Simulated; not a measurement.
# CuCd2P2O8, revPBE: a self-consistent calculation at fixed positions

Program: an electronic-structure code (development build), plane waves with its own PAW datasets. The cell is a slab in vacuum. It was generated, and needn't be a real material.

## Input

Lengths are in Å, energies in eV and positions fractional. Keys for the starting density, mixing and convergence are left out.

```yaml
crystal:
  lattice:
    - [6.94638, 0.0, 0.0]
    - [1.476682, -5.448536, 0.0]
    - [0.0, 0.0, 20.58549148]
  atoms:
    - { symbol: Cu, position: [0.978679, 0.273287, 0.58708783] }
    - { symbol: Cd, position: [0.301852, 0.341392, 0.43113407] }
    - { symbol: Cd, position: [0.676551, 0.896975, 0.52072537] }
    - { symbol: P, position: [0.781842, 0.398792, 0.44710866] }
    - { symbol: P, position: [0.20223, 0.834798, 0.50496496] }
    - { symbol: O, position: [0.309584, 0.605586, 0.54283187] }
    - { symbol: O, position: [0.669704, 0.642272, 0.41291217] }
    - { symbol: O, position: [0.15456, 0.754202, 0.43527322] }
    - { symbol: O, position: [0.819797, 0.489204, 0.51942009] }
    - { symbol: O, position: [0.987579, 0.26367, 0.41721408] }
    - { symbol: O, position: [0.988607, 0.978848, 0.53567266] }
    - { symbol: O, position: [0.648011, 0.222142, 0.45004864] }
    - { symbol: O, position: [0.340608, 0.022457, 0.50421304] }
kpoints:
  mp_grid: { grid: [3, 4, 1], shift: [0.5, 0.5, 0.0] }
magnetization:
  spin_polarized: true
scf:
  occupations: { method: fermi_dirac }
hamiltonian:
  pseudopotentials: { kind: paw }
  xc: revpbe
efield:
  axis: 3
  dipole_correction: true
  amplitude: 0.081
basis:
  ecutwfc: 420
```

## Result

- Free energy: -29213.5008 eV per cell, -2247.1924 eV per atom (its zero depends on the PAW datasets)
- Energy extrapolated to zero smearing: -29213.4091 eV per cell
- Valence electrons: 117
- k-points at the start of the run: 6
- Spin: collinear
- Total spin moment of the cell: about -0.8 μB

Electrons near each atom are the smooth valence density's integral over a sphere (radii in Å: Cu 1.40, Cd 1.40, P 1.39, O 0.95). The spheres may overlap, only waves up to 11 Å⁻¹ are summed, and the values aren't ionic charges. The spin moments are the program's own, from other spheres that don't overlap.

| Atom | Electrons | Spin moment, μB |
|---|---|---|
| Cu 1 | 18.29 | -0.21 |
| Cd 2 | 18.44 | 0.00 |
| Cd 3 | 18.50 | 0.00 |
| P 4 | 9.21 | 0.00 |
| P 5 | 8.97 | 0.00 |
| O 6 | 5.82 | -0.04 |
| O 7 | 5.74 | -0.15 |
| O 8 | 5.78 | -0.06 |
| O 9 | 5.81 | -0.06 |
| O 10 | 5.78 | -0.09 |
| O 11 | 5.80 | -0.04 |
| O 12 | 5.87 | -0.02 |
| O 13 | 5.80 | -0.01 |

Long-wave Fourier components of the smooth valence density, as the integral over the cell of the density times exp(-iG·r), in electrons:

| h k l | d, Å | Re | Im |
|---|---|---|---|
| 0 0 1 | 20.585 | -108 | -3.99 |
| 0 0 2 | 10.293 | 83.9 | 6.64 |
| 0 0 3 | 6.862 | -51.1 | -6.98 |
| 1 0 0 | 6.705 | 11.4 | 2.25 |
| 1 0 1 | 6.375 | -14.5 | 6.77 |
| 1 0 -1 | 6.375 | -3.07 | -12.0 |
| 1 0 2 | 5.618 | 12.4 | -12.2 |
| 1 0 -2 | 5.618 | -8.61 | 19.6 |
| 0 1 0 | 5.449 | -0.97 | -18.0 |
| 0 1 1 | 5.267 | -1.06 | 20.8 |
| 0 1 -1 | 5.267 | -0.64 | 8.02 |
| 0 0 4 | 5.146 | 18.1 | 4.72 |
| 1 1 0 | 4.902 | -10.3 | -8.67 |
| 0 1 2 | 4.816 | 7.35 | -16.2 |

This state isn't known to be the ground state.
